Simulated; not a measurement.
# F11Tl4K4I, PBE: a self-consistent calculation at fixed positions

Program: an electronic-structure code (development build), plane waves with its own PAW datasets. The cell is a crystal's, with a point defect. It was generated, and needn't be a real material.

## Input

Lengths are in Å, energies in eV and positions fractional. Keys for the starting density, mixing and convergence are left out.

```yaml
crystal:
  lattice:
    - [0.006147, 6.81353, 9.02802]
    - [3.41094, -3.40438, 4.51453]
    - [3.410195, 3.407081, -4.51193]
  atoms:
    - { symbol: F, position: [0.374543, 0.876933, 0.125531] }
    - { symbol: F, position: [0.871056, 0.373967, 0.626031] }
    - { symbol: F, position: [0.128348, 0.620214, 0.373197] }
    - { symbol: F, position: [0.625696, 0.122535, 0.874397] }
    - { symbol: Tl, position: [0.251931, 0.756106, 0.258531] }
    - { symbol: Tl, position: [0.754699, 0.248042, 0.752232] }
    - { symbol: Tl, position: [0.999598, 0.496337, 0.512646] }
    - { symbol: Tl, position: [0.502152, 0.001665, 0.002487] }
    - { symbol: K, position: [0.124588, 0.124516, 0.871514] }
    - { symbol: K, position: [0.624608, 0.626647, 0.372411] }
    - { symbol: K, position: [0.376629, 0.372295, 0.625906] }
    - { symbol: K, position: [0.873229, 0.873153, 0.119721] }
    - { symbol: I, position: [0.360011, 0.864326, 0.594947] }
    - { symbol: F, position: [0.865559, 0.371195, 0.10463] }
    - { symbol: F, position: [0.11659, 0.15351, 0.384338] }
    - { symbol: F, position: [0.614813, 0.653285, 0.888255] }
    - { symbol: F, position: [0.138291, 0.628127, 0.899832] }
    - { symbol: F, position: [0.63381, 0.136353, 0.405246] }
    - { symbol: F, position: [0.386131, 0.344104, 0.115306] }
    - { symbol: F, position: [0.886173, 0.847945, 0.613734] }
kpoints:
  mp_grid: { grid: [2, 3, 3], shift: [0.0, 0.0, 0.0] }
magnetization:
  spin_polarized: false
scf:
  occupations: { method: fermi_dirac }
  lower_state_search: "off"
hamiltonian:
  pseudopotentials: { kind: paw }
  xc: pbe
total_charge: -1
basis:
  ecutwfc: 420
```

## Result

- Free energy: -68330.1082 eV per cell, -3416.5054 eV per atom (its zero depends on the PAW datasets)
- Energy extrapolated to zero smearing: -68330.0656 eV per cell
- Valence electrons: 183
- k-points at the start of the run: 10
- Spin: not polarised

Electrons near each atom are the smooth valence density's integral over a sphere (radii in Å: F 0.96, Tl 1.40, K 1.40, I 1.40). The spheres may overlap, only waves up to 11 Å⁻¹ are summed, and the values aren't ionic charges.

| Atom | Electrons |
|---|---|
| F 1 | 6.70 |
| F 2 | 6.70 |
| F 3 | 6.69 |
| F 4 | 6.69 |
| Tl 5 | 11.76 |
| Tl 6 | 11.32 |
| Tl 7 | 11.33 |
| Tl 8 | 11.44 |
| K 9 | 7.79 |
| K 10 | 7.78 |
| K 11 | 7.80 |
| K 12 | 7.77 |
| I 13 | 15.73 |
| F 14 | 6.66 |
| F 15 | 6.67 |
| F 16 | 6.67 |
| F 17 | 6.65 |
| F 18 | 6.65 |
| F 19 | 6.68 |
| F 20 | 6.66 |

Long-wave Fourier components of the smooth valence density, as its integral over the cell times exp(-iG·r), in electrons:

| h k l | d, Å | Re | Im |
|---|---|---|---|
| 1 0 0 | 10.877 | -5.97 | -7.03 |
| 0 0 1 | 5.779 | -6.97 | 5.05 |
| 0 1 0 | 5.778 | 5.41 | 5.17 |
| 1 1 -1 | 5.505 | -5.42 | 6.00 |
| 1 1 0 | 5.444 | 0.97 | -8.16 |
| 1 0 -1 | 5.440 | 0.06 | 7.04 |
| 2 0 0 | 5.438 | -2.44 | 8.00 |
| 0 1 -1 | 5.437 | -1.27 | -6.91 |
| 1 0 1 | 4.822 | -32.1 | 4.67 |
| 1 -1 0 | 4.818 | -45.9 | 0.04 |
| 2 1 -1 | 4.514 | 44.1 | 1.03 |
| 1 -1 1 | 4.404 | 5.74 | -3.91 |
| 2 1 0 | 4.286 | -5.99 | 2.42 |
| 2 0 -1 | 4.282 | 5.45 | -5.15 |

This state isn't known to be the ground state.
